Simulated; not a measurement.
# Ba2Zn2Se2O2, PBE: a self-consistent calculation at fixed positions

Program: an electronic-structure code (development build), plane waves with its own PAW datasets. The cell is a known structure type with other elements put in, then strained and with its atoms displaced. It was generated, and needn't be a real material.

## Input

Lengths are in Å, energies in eV and positions fractional. Keys for the starting density, mixing and convergence are left out.

```yaml
crystal:
  lattice:
    - [4.13745, -0.031959, 0.028834]
    - [2.120569, -6.617154, -0.041731]
    - [-0.044522, -0.053443, -6.33494]
  atoms:
    - { symbol: Ba, position: [0.341779, 0.215936, 0.740868] }
    - { symbol: Ba, position: [0.600937, 0.807028, 0.25857] }
    - { symbol: Zn, position: [0.124513, 0.756635, 0.750822] }
    - { symbol: Zn, position: [0.931569, 0.187934, 0.260241] }
    - { symbol: Se, position: [0.710256, 0.619461, 0.758263] }
    - { symbol: Se, position: [0.29587, 0.387554, 0.255802] }
    - { symbol: O, position: [0.013754, 0.013827, 0.016774] }
    - { symbol: O, position: [0.973487, 0.006217, 0.473581] }
kpoints:
  mp_grid: { grid: [5, 3, 3], shift: [0.0, 0.0, 0.0] }
magnetization:
  spin_polarized: false
scf:
  occupations: { method: fermi_dirac }
  lower_state_search: "off"
hamiltonian:
  pseudopotentials: { kind: paw }
  xc: pbe
basis:
  ecutwfc: 420
```

## Result

- Free energy: -30617.8287 eV per cell, -3827.2286 eV per atom (its zero depends on the PAW datasets)
- Energy extrapolated to zero smearing: -30617.8286 eV per cell
- Valence electrons: 88
- k-points at the start of the run: 23
- Spin: not polarised

Electrons near each atom are the smooth valence density's integral over a sphere (radii in Å: Ba 1.40, Zn 1.40, Se 1.40, O 0.95). The spheres may overlap, only waves up to 11 Å⁻¹ are summed, and the values aren't ionic charges.

| Atom | Electrons |
|---|---|
| Ba 1 | 7.35 |
| Ba 2 | 7.37 |
| Zn 3 | 11.36 |
| Zn 4 | 12.03 |
| Se 5 | 15.28 |
| Se 6 | 15.12 |
| O 7 | 5.57 |
| O 8 | 5.63 |

Long-wave Fourier components of the smooth valence density, as the integral over the cell of the density times exp(-iG·r), in electrons:

| h k l | d, Å | Re | Im |
|---|---|---|---|
| 0 1 0 | 6.600 | -1.45 | 0.20 |
| 0 0 1 | 6.334 | -1.18 | -1.70 |
| 0 1 1 | 4.609 | -26.3 | -4.02 |
| 0 1 -1 | 4.531 | 25.3 | 6.40 |
| 1 1 0 | 3.965 | 3.83 | -0.79 |
| 1 0 0 | 3.930 | 12.1 | -3.45 |
| 1 1 -1 | 3.374 | -5.30 | 0.59 |
| 1 0 -1 | 3.367 | 6.56 | 1.12 |
| 1 1 1 | 3.348 | 5.14 | -4.44 |
| 1 0 1 | 3.312 | -6.79 | -1.96 |
| 0 2 0 | 3.300 | -9.55 | -5.78 |
| 0 0 2 | 3.167 | -38.0 | 3.73 |
| 1 2 0 | 3.038 | 22.3 | -3.50 |
| 1 -1 0 | 2.990 | 24.7 | 4.03 |

This state isn't known to be the ground state.
